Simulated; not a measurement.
# K4Ag2Sb, PBE0: a self-consistent calculation at fixed positions

Program: an electronic-structure code (development build), plane waves with its own PAW datasets. The cell is a crystal's, with a point defect. It was generated, and needn't be a real material.

## Input

Lengths are in Å, energies in eV and positions fractional. Keys for the starting density, mixing and convergence are left out.

```yaml
crystal:
  lattice:
    - [5.632432, 4.637153, -0.197529]
    - [5.1483, -4.027462, -0.188871]
    - [0.232432, 0.006559, -6.460093]
  atoms:
    - { symbol: K, position: [0.664905, 0.975799, 0.742556] }
    - { symbol: K, position: [0.320972, 0.049064, 0.192278] }
    - { symbol: K, position: [0.012628, 0.679017, 0.267537] }
    - { symbol: K, position: [0.992968, 0.287794, 0.72446] }
    - { symbol: Ag, position: [0.504075, 0.481376, 0.986018] }
    - { symbol: Ag, position: [0.501228, 0.510894, 0.472239] }
    - { symbol: Sb, position: [0.251826, 0.76177, 0.763838] }
kpoints:
  mp_grid: { grid: [2, 2, 2], shift: [0, 0, 0] }
magnetization:
  spin_polarized: false
scf:
  occupations: { method: fermi_dirac }
hamiltonian:
  pseudopotentials: { kind: paw }
  xc: pbe0
basis:
  ecutwfc: 420
```

## Result

The hybrid ran on the mesh above. Its free energy and density were then corrected to a 3×3×3 mesh, by adding the change that a PBE run showed between the two meshes.

- Free energy: -27830.1936 eV per cell, -3975.7419 eV per atom (its zero depends on the PAW datasets)
- Valence electrons: 89
- k-points at the start of the run: 8
- Spin: not polarised

Electrons near each atom are the smooth valence density's integral over a sphere (radii in Å: K 1.40, Ag 1.40, Sb 1.40). The spheres may overlap, only waves up to 11 Å⁻¹ are summed, and the values aren't ionic charges.

| Atom | Electrons |
|---|---|
| K 1 | 7.82 |
| K 2 | 7.82 |
| K 3 | 7.81 |
| K 4 | 7.82 |
| Ag 5 | 17.96 |
| Ag 6 | 17.91 |
| Sb 7 | 13.09 |

Long-wave Fourier components of the smooth valence density, as its integral over the cell times exp(-iG·r), in electrons:

| h k l | d, Å | Re | Im |
|---|---|---|---|
| 1 0 0 | 7.117 | -27.2 | -13.6 |
| 0 0 1 | 6.448 | 1.66 | 12.2 |
| 0 1 0 | 6.377 | -23.8 | 10.7 |
| 1 1 0 | 5.355 | 32.5 | -0.84 |
| 1 0 1 | 4.887 | -3.16 | -2.58 |
| 1 0 -1 | 4.676 | -2.60 | -3.77 |
| 0 1 1 | 4.641 | 0.48 | 2.02 |
| 0 1 -1 | 4.434 | 4.43 | -6.47 |
| 1 -1 0 | 4.312 | 10.8 | -2.02 |
| 1 1 1 | 4.273 | 3.72 | 11.9 |
| 1 1 -1 | 3.981 | -3.12 | -9.46 |
| 1 -1 -1 | 3.591 | 19.8 | 5.88 |
| 1 -1 1 | 3.578 | -20.6 | -16.9 |
| 2 0 0 | 3.559 | 23.0 | -1.71 |

This state isn't known to be the ground state.
